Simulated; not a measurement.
# CsHgF3, HSE06: a self-consistent calculation at fixed positions

Program: an electronic-structure code (development build), plane waves with its own PAW datasets. The cell is strained, with displaced atoms. It was generated, and needn't be a real material.

## Input

Lengths are in Å, energies in eV and positions fractional. Keys for the starting density, mixing and convergence are left out.

```yaml
crystal:
  lattice:
    - [4.605425, -0.017062, 0.030063]
    - [-0.017062, 4.586186, 0.065496]
    - [0.030063, 0.065496, 4.506641]
  atoms:
    - { symbol: Cs, position: [0.057417, 0.991671, 0.965353] }
    - { symbol: Hg, position: [0.493948, 0.502606, 0.506386] }
    - { symbol: F, position: [0.989624, 0.532984, 0.500215] }
    - { symbol: F, position: [0.478916, 0.996124, 0.47813] }
    - { symbol: F, position: [0.462757, 0.523383, 0.947374] }
kpoints:
  mp_grid: { grid: [2, 2, 2], shift: [0, 0, 0] }
magnetization:
  spin_polarized: false
scf:
  occupations: { method: fermi_dirac }
hamiltonian:
  pseudopotentials: { kind: paw }
  xc: hse06
basis:
  ecutwfc: 420
```

## Result

The hybrid ran on the mesh above. Its free energy and density were then corrected to a 4×4×4 mesh, by adding the change that a PBE run showed between the two meshes.

- Free energy: -21917.9615 eV per cell, -4383.5923 eV per atom (its zero depends on the PAW datasets)
- Valence electrons: 50
- k-points at the start of the run: 8
- Spin: not polarised

Electrons near each atom are the smooth valence density's integral over a sphere (radii in Å: Cs 1.40, Hg 1.40, F 0.96). The spheres may overlap, only waves up to 11 Å⁻¹ are summed, and the values aren't ionic charges.

| Atom | Electrons |
|---|---|
| Cs 1 | 6.71 |
| Hg 2 | 18.49 |
| F 3 | 6.71 |
| F 4 | 6.71 |
| F 5 | 6.76 |

Long-wave Fourier components of the smooth valence density, as the integral over the cell of the density times exp(-iG·r), in electrons:

| h k l | d, Å | Re | Im |
|---|---|---|---|
| 1 0 0 | 4.605 | -17.0 | -4.45 |
| 0 1 0 | 4.585 | -16.7 | 2.97 |
| 0 0 1 | 4.505 | -17.3 | 2.98 |
| 1 -1 0 | 3.262 | 10.5 | -0.72 |
| 0 1 1 | 3.261 | 10.9 | -2.99 |
| 1 0 1 | 3.242 | 11.6 | -2.42 |
| 1 1 0 | 3.237 | 10.8 | -0.34 |
| 1 0 -1 | 3.199 | 10.2 | -0.70 |
| 0 1 -1 | 3.168 | 11.2 | 1.85 |
| 1 1 1 | 2.666 | 5.74 | 2.83 |
| 1 -1 -1 | 2.656 | 5.87 | -0.85 |
| 1 -1 1 | 2.628 | 4.76 | 5.38 |
| 1 1 -1 | 2.592 | 5.83 | -3.55 |
| 2 0 0 | 2.303 | 23.8 | 3.71 |

This state isn't known to be the ground state.
